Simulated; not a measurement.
# Mg2Se2, r2SCAN: a self-consistent calculation at fixed positions

Program: an electronic-structure code (development build), plane waves with its own PAW datasets. The cell is strained, with displaced atoms. It was generated, and needn't be a real material.

## Input

Lengths are in Å, energies in eV and positions fractional. Keys for the starting density, mixing and convergence are left out.

```yaml
crystal:
  lattice:
    - [-2.753135, -0.109303, 2.807242]
    - [2.774938, 0.002316, 2.829045]
    - [0.111619, 5.676943, -0.106987]
  atoms:
    - { symbol: Mg, position: [0.008878, 0.100307, 0.966993] }
    - { symbol: Mg, position: [0.523129, 0.469522, 0.537293] }
    - { symbol: Se, position: [0.929523, 0.070326, 0.494965] }
    - { symbol: Se, position: [0.440294, 0.476552, 0.047504] }
kpoints:
  mp_grid: { grid: [5, 5, 3], shift: [0.0, 0.0, 0.5] }
magnetization:
  spin_polarized: false
scf:
  occupations: { method: methfessel_paxton, width: 0.0354 }
  lower_state_search: "off"
hamiltonian:
  pseudopotentials: { kind: paw }
  xc: r2scan
basis:
  ecutwfc: 500
```

## Result

- Free energy: -14813.6591 eV per cell, -3703.4148 eV per atom (its zero depends on the PAW datasets)
- Energy extrapolated to zero smearing: -14813.6591 eV per cell
- Valence electrons: 52
- k-points at the start of the run: 38
- Spin: not polarised

Electrons near each atom are the smooth valence density's integral over a sphere (radii in Å: Mg 1.40, Se 1.40). The spheres may overlap, only waves up to 11 Å⁻¹ are summed, and the values aren't ionic charges.

| Atom | Electrons |
|---|---|
| Mg 1 | 8.96 |
| Mg 2 | 8.97 |
| Se 3 | 15.24 |
| Se 4 | 15.21 |

Long-wave Fourier components of the smooth valence density, as its integral over the cell times exp(-iG·r), in electrons:

| h k l | d, Å | Re | Im |
|---|---|---|---|
| 0 0 1 | 5.670 | -0.56 | -0.84 |
| 0 1 0 | 3.962 | -2.46 | -13.6 |
| 1 0 0 | 3.927 | -0.27 | 1.49 |
| 1 0 -1 | 3.315 | -5.48 | -13.4 |
| 0 1 1 | 3.251 | -8.12 | 3.08 |
| 0 1 -1 | 3.245 | -9.27 | -2.14 |
| 1 0 1 | 3.148 | -7.62 | -7.70 |
| 0 0 2 | 2.835 | 31.6 | -5.58 |
| 1 1 0 | 2.817 | 31.6 | 1.18 |
| 1 -1 0 | 2.762 | 28.6 | 11.7 |
| 1 1 -1 | 2.562 | -5.36 | 0.41 |
| 1 -1 -1 | 2.523 | 1.66 | 0.64 |
| 1 1 1 | 2.485 | -0.93 | 0.05 |
| 1 -1 1 | 2.445 | 2.82 | -0.03 |

This state isn't known to be the ground state.
